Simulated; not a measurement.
# CsTa3O10Ca2, r2SCAN: a self-consistent calculation at fixed positions

Program: an electronic-structure code (development build), plane waves with its own PAW datasets. The cell matches entry 1522043 of the Crystallography Open Database, at 1.000 times its volume per atom.

## Input

Lengths are in Å, energies in eV and positions fractional. Keys for the starting density, mixing and convergence are left out.

```yaml
crystal:
  lattice:
    - [3.8659, 0.0, 0.0]
    - [0.0, 3.8659, 0.0]
    - [0.0, 0.0, 15.2538]
  atoms:
    - { symbol: Cs, position: [0.5, 0.5, 0.5] }
    - { symbol: Ta, position: [0.0, 0.0, 0.0] }
    - { symbol: Ta, position: [0.0, 0.0, 0.2788] }
    - { symbol: Ta, position: [0.0, 0.0, 0.7212] }
    - { symbol: O, position: [0.0, 0.5, 0.255] }
    - { symbol: O, position: [0.5, 0.0, 0.255] }
    - { symbol: O, position: [0.0, 0.5, 0.745] }
    - { symbol: O, position: [0.5, 0.0, 0.745] }
    - { symbol: O, position: [0.0, 0.0, 0.125] }
    - { symbol: O, position: [0.0, 0.0, 0.875] }
    - { symbol: O, position: [0.0, 0.0, 0.391] }
    - { symbol: O, position: [0.0, 0.0, 0.609] }
    - { symbol: Ca, position: [0.5, 0.5, 0.146] }
    - { symbol: Ca, position: [0.5, 0.5, 0.854] }
    - { symbol: O, position: [0.0, 0.5, 0.0] }
    - { symbol: O, position: [0.5, 0.0, 0.0] }
kpoints:
  mp_grid: { grid: [5, 5, 2], shift: [0.0, 0.0, 0.5] }
magnetization:
  spin_polarized: false
scf:
  occupations: { method: fermi_dirac }
  lower_state_search: "off"
hamiltonian:
  pseudopotentials: { kind: paw }
  xc: r2scan
basis:
  ecutwfc: 500
```

## Result

- Free energy: -44871.9591 eV per cell, -2804.4974 eV per atom (its zero depends on the PAW datasets)
- Energy extrapolated to zero smearing: -44871.9591 eV per cell
- Valence electrons: 128
- k-points at the start of the run: 6
- Spin: not polarised

Electrons near each atom are the smooth valence density's integral over a sphere (radii in Å: Cs 1.40, Ta 1.40, O 0.95, Ca 1.40). The spheres may overlap, only waves up to 11 Å⁻¹ are summed, and the values aren't ionic charges.

| Atom | Electrons |
|---|---|
| Cs 1 | 6.69 |
| Ta 2 | 12.45 |
| Ta 3 | 12.43 |
| Ta 4 | 12.43 |
| O 5 | 5.87 |
| O 6 | 5.87 |
| O 7 | 5.87 |
| O 8 | 5.87 |
| O 9 | 5.81 |
| O 10 | 5.81 |
| O 11 | 5.85 |
| O 12 | 5.85 |
| Ca 13 | 8.35 |
| Ca 14 | 8.35 |
| O 15 | 5.89 |
| O 16 | 5.89 |

Long-wave Fourier components of the smooth valence density, as its integral over the cell times exp(-iG·r), in electrons:

| h k l | d, Å | Re | Im |
|---|---|---|---|
| 0 0 1 | 15.254 | 21.6 | 0.00 |
| 0 0 2 | 7.627 | -16.3 | 0.00 |
| 0 0 3 | 5.085 | 10.0 | 0.00 |
| 0 1 0 | 3.866 | 27.3 | 0.00 |
| 1 0 0 | 3.866 | 27.3 | 0.00 |
| 0 0 4 | 3.813 | 23.9 | 0.00 |
| 0 1 1 | 3.747 | 0.75 | 0.00 |
| 0 1 -1 | 3.747 | 0.75 | 0.00 |
| 1 0 1 | 3.747 | 0.75 | 0.00 |
| 1 0 -1 | 3.747 | 0.75 | 0.00 |
| 0 1 2 | 3.448 | -4.99 | 0.00 |
| 0 1 -2 | 3.448 | -4.99 | 0.00 |
| 1 0 2 | 3.448 | -4.99 | 0.00 |
| 1 0 -2 | 3.448 | -4.99 | 0.00 |

This state isn't known to be the ground state.
